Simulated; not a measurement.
# P4Pd2Y2, a composed functional: a self-consistent calculation at fixed positions

Program: an electronic-structure code (development build), plane waves with its own PAW datasets. The cell is a known structure type with other elements put in, at an estimated volume. It was generated, and needn't be a real material.

## Input

Lengths are in Å, energies in eV and positions fractional. Keys for the starting density, mixing and convergence are left out.

```yaml
crystal:
  lattice:
    - [2.629573, 2.657961, 0.0]
    - [2.629573, -2.657961, 0.0]
    - [0.0, 0.0, -9.637213]
  atoms:
    - { symbol: P, position: [0.25, 0.25, 0.0] }
    - { symbol: P, position: [0.75, 0.75, 0.0] }
    - { symbol: Pd, position: [0.25, 0.25, 0.5] }
    - { symbol: Pd, position: [0.75, 0.75, 0.5] }
    - { symbol: "Y", position: [0.25, 0.75, 0.76584] }
    - { symbol: "Y", position: [0.75, 0.25, 0.23416] }
    - { symbol: P, position: [0.25, 0.75, 0.3414] }
    - { symbol: P, position: [0.75, 0.25, 0.6586] }
kpoints:
  mp_grid: { grid: [5, 5, 2], shift: [0.0, 0.0, 0.5] }
magnetization:
  spin_polarized: false
scf:
  occupations: { method: fermi_dirac }
  lower_state_search: "off"
hamiltonian:
  pseudopotentials: { kind: paw }
  xc: { exchange: { rpw86: 0.54, rpbe: 0.46 }, correlation: lyp }
basis:
  ecutwfc: 420
```

## Result

- Free energy: -24803.1793 eV per cell, -3100.3974 eV per atom (its zero depends on the PAW datasets)
- Energy extrapolated to zero smearing: -24803.0616 eV per cell
- Valence electrons: 78
- k-points at the start of the run: 9
- Spin: not polarised

Electrons near each atom are the smooth valence density's integral over a sphere (radii in Å: P 1.39, Pd 1.40, Y 1.40). The spheres may overlap, only waves up to 11 Å⁻¹ are summed, and the values aren't ionic charges.

| Atom | Electrons |
|---|---|
| P 1 | 4.50 |
| P 2 | 4.50 |
| Pd 3 | 17.81 |
| Pd 4 | 17.81 |
| Y 5 | 9.01 |
| Y 6 | 9.01 |
| P 7 | 5.04 |
| P 8 | 5.04 |

Long-wave Fourier components of the smooth valence density, as its integral over the cell times exp(-iG·r), in electrons:

| h k l | d, Å | Re | Im |
|---|---|---|---|
| 0 0 1 | 9.637 | -28.2 | 0.00 |
| 0 0 2 | 4.819 | 18.5 | 0.00 |
| 0 1 1 | 3.486 | -8.21 | 0.00 |
| 0 1 -1 | 3.486 | 8.21 | 0.00 |
| 1 0 1 | 3.486 | 8.21 | 0.00 |
| 1 0 -1 | 3.486 | -8.21 | 0.00 |
| 0 0 3 | 3.212 | -19.7 | 0.00 |
| 0 1 2 | 2.954 | -5.25 | 0.00 |
| 0 1 -2 | 2.954 | 5.25 | 0.00 |
| 1 0 2 | 2.954 | 5.25 | 0.00 |
| 1 0 -2 | 2.954 | -5.25 | 0.00 |
| 1 -1 0 | 2.658 | 12.0 | 0.00 |
| 1 1 0 | 2.630 | -11.9 | 0.00 |
| 1 -1 1 | 2.562 | -17.4 | 0.00 |

This state isn't known to be the ground state.
